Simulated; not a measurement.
# Sr2Cl4Se4, PBEsol: a self-consistent calculation at fixed positions

Program: an electronic-structure code (development build), plane waves with its own PAW datasets. The cell is a slab in vacuum. It was generated, and needn't be a real material.

## Input

Lengths are in Å, energies in eV and positions fractional. Keys for the starting density, mixing and convergence are left out.

```yaml
crystal:
  lattice:
    - [6.637712, 0.0, 0.0]
    - [-3.343382, 5.860016, 0.0]
    - [0.0, 0.0, 21.49595536]
  atoms:
    - { symbol: Sr, position: [0.063141, 0.733484, 0.50096261] }
    - { symbol: Sr, position: [0.316065, 0.257432, 0.50496827] }
    - { symbol: Cl, position: [0.667552, 0.581471, 0.42847684] }
    - { symbol: Cl, position: [0.304709, 0.579501, 0.57548486] }
    - { symbol: Cl, position: [0.704443, 0.410639, 0.57380275] }
    - { symbol: Cl, position: [0.081055, 0.412392, 0.42637219] }
    - { symbol: Se, position: [0.169829, 0.006307, 0.60457678] }
    - { symbol: Se, position: [0.213109, 0.015042, 0.39542323] }
    - { symbol: Se, position: [0.886555, 0.995507, 0.54953915] }
    - { symbol: Se, position: [0.480288, 0.988751, 0.46153763] }
kpoints:
  mp_grid: { grid: [3, 3, 1], shift: [0.0, 0.5, 0.0] }
magnetization:
  spin_polarized: false
scf:
  occupations: { method: fermi_dirac, width: 0.0589 }
  lower_state_search: "off"
hamiltonian:
  pseudopotentials: { kind: paw }
  xc: pbesol
efield:
  axis: 3
  dipole_correction: true
  amplitude: -0.286
basis:
  ecutwfc: 420
```

## Result

- Free energy: -32929.7306 eV per cell, -3292.9731 eV per atom (its zero depends on the PAW datasets)
- Energy extrapolated to zero smearing: -32929.6578 eV per cell
- Valence electrons: 112
- k-points at the start of the run: 5
- Spin: not polarised

Electrons near each atom are the smooth valence density's integral over a sphere (radii in Å: Sr 1.40, Cl 1.28, Se 1.40). The spheres may overlap, only waves up to 11 Å⁻¹ are summed, and the values aren't ionic charges.

| Atom | Electrons |
|---|---|
| Sr 1 | 8.42 |
| Sr 2 | 8.49 |
| Cl 3 | 6.15 |
| Cl 4 | 6.18 |
| Cl 5 | 6.18 |
| Cl 6 | 6.15 |
| Se 7 | 15.11 |
| Se 8 | 14.85 |
| Se 9 | 15.06 |
| Se 10 | 14.97 |

Long-wave Fourier components of the smooth valence density, as its integral over the cell times exp(-iG·r), in electrons:

| h k l | d, Å | Re | Im |
|---|---|---|---|
| 0 0 1 | 21.496 | -99.9 | 1.66 |
| 0 0 2 | 10.748 | 68.5 | -2.81 |
| 0 0 3 | 7.165 | -29.6 | 3.14 |
| 0 1 0 | 5.860 | 34.8 | -1.04 |
| 1 -1 0 | 5.786 | 11.8 | -24.6 |
| 1 0 0 | 5.765 | 9.30 | -26.3 |
| 0 1 1 | 5.654 | -30.1 | 1.50 |
| 0 1 -1 | 5.654 | -29.7 | -0.22 |
| 1 -1 1 | 5.587 | -11.9 | 26.4 |
| 1 -1 -1 | 5.587 | -6.55 | 13.2 |
| 1 0 1 | 5.569 | -10.0 | 27.4 |
| 1 0 -1 | 5.569 | -4.33 | 15.2 |
| 0 0 4 | 5.374 | -3.18 | -2.65 |
| 0 1 2 | 5.145 | 17.7 | -1.13 |

This state isn't known to be the ground state.
